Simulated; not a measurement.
# PdCoO2, r2SCAN +U: a self-consistent calculation at fixed positions

Program: an electronic-structure code (development build), plane waves with its own PAW datasets. The cell is strained, with displaced atoms. It was generated, and needn't be a real material.

## Input

Lengths are in Å, energies in eV and positions fractional. Keys for the starting density, mixing and convergence are left out.

```yaml
crystal:
  lattice:
    - [1.335402, 2.449571, -0.059532]
    - [-1.433301, 2.506093, -0.032751]
    - [-0.023471, -1.763503, 6.027895]
  atoms:
    - { symbol: Pd, position: [0.980566, 0.013637, 0.015891] }
    - { symbol: Co, position: [0.507676, 0.445356, 0.501989] }
    - { symbol: O, position: [0.026928, 0.19353, 0.358209] }
    - { symbol: O, position: [0.91772, 0.929589, 0.664561] }
kpoints:
  mp_grid: { grid: [8, 7, 3], shift: [0.5, 0.0, 0.0] }
magnetization:
  spin_polarized: false
scf:
  occupations: { method: gaussian, width: 0.0469 }
  lower_state_search: "off"
hamiltonian:
  pseudopotentials: { kind: paw }
  xc: r2scan
  hubbard:
    projectors: atomic
    sites: [{ species: Co, l: d, u: 4.23, j: 0.9 }]
basis:
  ecutwfc: 500
```

## Result

- Free energy: -13249.9394 eV per cell, -3312.4849 eV per atom (its zero depends on the PAW datasets)
- Energy extrapolated to zero smearing: -13249.9384 eV per cell
- Valence electrons: 47
- k-points at the start of the run: 84
- Spin: not polarised

Electrons near each atom are the smooth valence density's integral over a sphere (radii in Å: Pd 1.40, Co 1.39, O 0.95). The spheres may overlap, only waves up to 11 Å⁻¹ are summed, and the values aren't ionic charges.

| Atom | Electrons |
|---|---|
| Pd 1 | 17.26 |
| Co 2 | 18.97 |
| O 3 | 5.92 |
| O 4 | 5.81 |

Eigenvalues of the Hubbard occupation matrices (for one spin):

- Co 2 3d: 0.45 0.48 0.98 0.98 0.99

Long-wave Fourier components of the smooth valence density, as its integral over the cell times exp(-iG·r), in electrons:

| h k l | d, Å | Re | Im |
|---|---|---|---|
| 0 0 1 | 5.993 | -5.96 | -0.92 |
| 0 0 2 | 2.997 | 20.8 | -2.21 |
| 1 1 -1 | 2.465 | 2.92 | -2.65 |
| 0 1 0 | 2.435 | 3.78 | -6.48 |
| 0 1 -1 | 2.372 | 20.9 | 3.41 |
| 1 1 0 | 2.364 | 22.4 | 2.87 |
| 1 0 0 | 2.343 | 4.96 | 2.81 |
| 1 0 -1 | 2.316 | 17.6 | 1.16 |
| 1 1 -2 | 2.204 | 11.3 | 5.76 |
| 0 1 1 | 2.156 | 11.8 | 4.74 |
| 1 0 1 | 2.069 | 12.5 | -0.98 |
| 0 1 -2 | 2.030 | -7.06 | -1.25 |
| 1 0 -2 | 2.014 | -6.17 | 1.38 |
| 1 1 1 | 2.004 | -7.48 | -1.50 |

This state isn't known to be the ground state.
